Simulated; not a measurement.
# Sr3As3S3, r2SCAN0: a self-consistent calculation at fixed positions

Program: an electronic-structure code (development build), plane waves with its own PAW datasets. The cell is a known structure type with other elements put in, then strained and with its atoms displaced. It was generated, and needn't be a real material.

## Input

Lengths are in Å, energies in eV and positions fractional. Keys for the starting density, mixing and convergence are left out.

```yaml
crystal:
  lattice:
    - [3.928445, 6.806188, -0.000472]
    - [-3.935702, 6.810378, 0.008393]
    - [-0.005191, 0.002678, 4.591945]
  atoms:
    - { symbol: Sr, position: [0.581339, 0.46914, 0.53309] }
    - { symbol: Sr, position: [0.381798, 0.004253, 0.520019] }
    - { symbol: Sr, position: [0.038099, 0.572198, 0.502495] }
    - { symbol: As, position: [0.982246, 0.971917, 0.473697] }
    - { symbol: As, position: [0.343594, 0.336097, 0.997506] }
    - { symbol: As, position: [0.706516, 0.655634, 0.066982] }
    - { symbol: S, position: [0.157296, 0.804566, 0.963155] }
    - { symbol: S, position: [0.763818, 0.969076, 0.063756] }
    - { symbol: S, position: [0.951729, 0.269847, 0.984091] }
kpoints:
  mp_grid: { grid: [2, 2, 2], shift: [0, 0, 0] }
magnetization:
  spin_polarized: false
scf:
  occupations: { method: fermi_dirac }
hamiltonian:
  pseudopotentials: { kind: paw }
  xc: r2scan0
basis:
  ecutwfc: 500
```

## Result

The hybrid ran on the mesh above. Its free energy and density were then corrected to a 3×3×4 mesh, by adding the change that an r2SCAN run showed between the two meshes.

- Free energy: -27976.6428 eV per cell, -3108.5159 eV per atom (its zero depends on the PAW datasets)
- Valence electrons: 93
- k-points at the start of the run: 8
- Spin: not polarised

Electrons near each atom are the smooth valence density's integral over a sphere (radii in Å: Sr 1.40, As 1.40, S 1.32). The spheres may overlap, only waves up to 11 Å⁻¹ are summed, and the values aren't ionic charges.

| Atom | Electrons |
|---|---|
| Sr 1 | 7.96 |
| Sr 2 | 7.92 |
| Sr 3 | 8.03 |
| As 4 | 13.81 |
| As 5 | 13.87 |
| As 6 | 13.92 |
| S 7 | 5.15 |
| S 8 | 5.06 |
| S 9 | 5.08 |

Long-wave Fourier components of the smooth valence density, as its integral over the cell times exp(-iG·r), in electrons:

| h k l | d, Å | Re | Im |
|---|---|---|---|
| 0 1 0 | 6.813 | -2.48 | 4.40 |
| 1 1 0 | 6.808 | -0.99 | 4.48 |
| 1 0 0 | 6.807 | 5.29 | 2.19 |
| 0 0 1 | 4.592 | 4.15 | -4.80 |
| 1 2 0 | 3.933 | 21.2 | 1.25 |
| 1 -1 0 | 3.932 | 26.2 | -10.3 |
| 2 1 0 | 3.929 | 26.8 | 7.01 |
| 0 1 1 | 3.812 | -9.53 | -5.10 |
| 1 0 -1 | 3.809 | -18.2 | 4.55 |
| 1 1 1 | 3.809 | -16.3 | 4.31 |
| 1 1 -1 | 3.805 | -14.5 | -1.24 |
| 1 0 1 | 3.804 | -4.67 | 1.55 |
| 0 1 -1 | 3.803 | -18.4 | -3.17 |
| 0 2 0 | 3.407 | 11.4 | 4.78 |

This state isn't known to be the ground state.
